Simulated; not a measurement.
# ScGe2, a composed functional: a self-consistent calculation at fixed positions

Program: an electronic-structure code (development build), plane waves with its own PAW datasets. The cell is a known structure type with other elements put in, at an estimated volume. It was generated, and needn't be a real material.

## Input

Lengths are in Å, energies in eV and positions fractional. Keys for the starting density, mixing and convergence are left out.

```yaml
crystal:
  lattice:
    - [1.893152, 3.279032, 0.0]
    - [-1.893152, 3.279032, 0.0]
    - [0.0, 0.0, 4.00355]
  atoms:
    - { symbol: Sc, position: [0.0, 0.0, 0.0] }
    - { symbol: Ge, position: [0.3333, 0.3334, 0.5] }
    - { symbol: Ge, position: [0.6666, 0.6667, 0.5] }
kpoints:
  mp_grid: { grid: [3, 3, 3], shift: [0, 0, 0] }
magnetization:
  spin_polarized: false
scf:
  occupations: { method: fermi_dirac, width: 0.0161 }
hamiltonian:
  pseudopotentials: { kind: paw }
  xc: { exchange: pbesol, correlation: pbesol, exx: { coeff: 0.326 } }
basis:
  ecutwfc: 420
```

## Result

The hybrid ran on the mesh above. Its free energy and density were then corrected to a 6×6×5 mesh, by adding the change that a PBEsol run showed between the two meshes.

- Free energy: -10660.9107 eV per cell, -3553.6369 eV per atom (its zero depends on the PAW datasets)
- Valence electrons: 39
- k-points at the start of the run: 8
- Spin: not polarised

Electrons near each atom are the smooth valence density's integral over a sphere (radii in Å: Sc 1.40, Ge 1.40). The spheres may overlap, only waves up to 11 Å⁻¹ are summed, and the values aren't ionic charges.

| Atom | Electrons |
|---|---|
| Sc 1 | 9.50 |
| Ge 2 | 13.79 |
| Ge 3 | 13.79 |

Long-wave Fourier components of the smooth valence density, as its integral over the cell times exp(-iG·r), in electrons:

| h k l | d, Å | Re | Im |
|---|---|---|---|
| 0 0 1 | 4.004 | -14.5 | 0.00 |
| 1 0 0 | 3.279 | -3.49 | 0.00 |
| 0 1 0 | 3.279 | -3.49 | 0.00 |
| 1 1 0 | 3.279 | -3.46 | 0.00 |
| 0 1 1 | 2.537 | 14.0 | 0.00 |
| 0 1 -1 | 2.537 | 14.0 | 0.00 |
| 1 0 1 | 2.537 | 14.0 | 0.00 |
| 1 0 -1 | 2.537 | 14.0 | 0.00 |
| 1 1 1 | 2.537 | 14.0 | 0.00 |
| 1 1 -1 | 2.537 | 14.0 | 0.00 |
| 0 0 2 | 2.002 | 18.6 | 0.00 |
| 1 -1 0 | 1.893 | 17.7 | 0.01 |
| 2 1 0 | 1.893 | 17.7 | 0.00 |
| 1 2 0 | 1.893 | 17.7 | 0.00 |

This state isn't known to be the ground state.
